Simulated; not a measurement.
# ReF6Rb2, PBE: a self-consistent calculation at fixed positions

Program: an electronic-structure code (development build), plane waves with its own PAW datasets. The cell is disordered. It was generated, and needn't be a real material.

## Input

Lengths are in Å, energies in eV and positions fractional. Keys for the starting density, mixing and convergence are left out.

```yaml
crystal:
  lattice:
    - [6.298029, -0.2092, 0.147295]
    - [0.959429, 4.846177, 1.478094]
    - [-0.407192, -0.722145, 5.161684]
  atoms:
    - { symbol: Re, position: [0.496519, 0.71654, 0.125853] }
    - { symbol: F, position: [0.896221, 0.486358, 0.903729] }
    - { symbol: F, position: [0.997551, 0.346724, 0.525351] }
    - { symbol: F, position: [0.449615, 0.238461, 0.163697] }
    - { symbol: F, position: [0.870948, 0.788586, 0.020011] }
    - { symbol: F, position: [0.933576, 0.073643, 0.126936] }
    - { symbol: F, position: [0.798587, 0.611162, 0.411494] }
    - { symbol: Rb, position: [0.151217, 0.808304, 0.594264] }
    - { symbol: Rb, position: [0.605516, 0.212554, 0.677284] }
kpoints:
  mp_grid: { grid: [3, 4, 4], shift: [0.5, 0.0, 0.5] }
magnetization:
  spin_polarized: false
scf:
  occupations: { method: fermi_dirac }
  lower_state_search: "off"
hamiltonian:
  pseudopotentials: { kind: paw }
  xc: pbe
basis:
  ecutwfc: 420
```

## Result

- Free energy: -22239.2382 eV per cell, -2471.0265 eV per atom (its zero depends on the PAW datasets)
- Energy extrapolated to zero smearing: -22239.0183 eV per cell
- Valence electrons: 75
- k-points at the start of the run: 24
- Spin: not polarised

Electrons near each atom are the smooth valence density's integral over a sphere (radii in Å: Re 1.40, F 0.96, Rb 1.40). The spheres may overlap, only waves up to 11 Å⁻¹ are summed, and the values aren't ionic charges.

| Atom | Electrons |
|---|---|
| Re 1 | 12.93 |
| F 2 | 6.53 |
| F 3 | 6.59 |
| F 4 | 6.58 |
| F 5 | 6.52 |
| F 6 | 6.52 |
| F 7 | 6.58 |
| Rb 8 | 7.48 |
| Rb 9 | 7.49 |

Long-wave Fourier components of the smooth valence density, as its integral over the cell times exp(-iG·r), in electrons:

| h k l | d, Å | Re | Im |
|---|---|---|---|
| 1 0 0 | 6.203 | 4.18 | 14.2 |
| 0 0 1 | 5.163 | 7.47 | -8.49 |
| 0 1 0 | 5.032 | -5.88 | 6.10 |
| 1 1 0 | 4.281 | -2.25 | -5.82 |
| 1 0 -1 | 4.122 | -7.58 | -3.21 |
| 0 1 1 | 3.906 | 9.76 | 4.63 |
| 1 0 1 | 3.831 | -5.50 | 13.3 |
| 1 -1 0 | 3.618 | -0.91 | -5.72 |
| 1 1 1 | 3.425 | -4.34 | 2.92 |
| 0 1 -1 | 3.362 | -0.58 | 8.66 |
| 1 -1 -1 | 3.198 | 3.21 | 19.6 |
| 1 1 -1 | 3.180 | 4.55 | 2.04 |
| 2 0 0 | 3.102 | 18.6 | 13.3 |
| 2 1 0 | 2.867 | -1.71 | -12.4 |

This state isn't known to be the ground state.
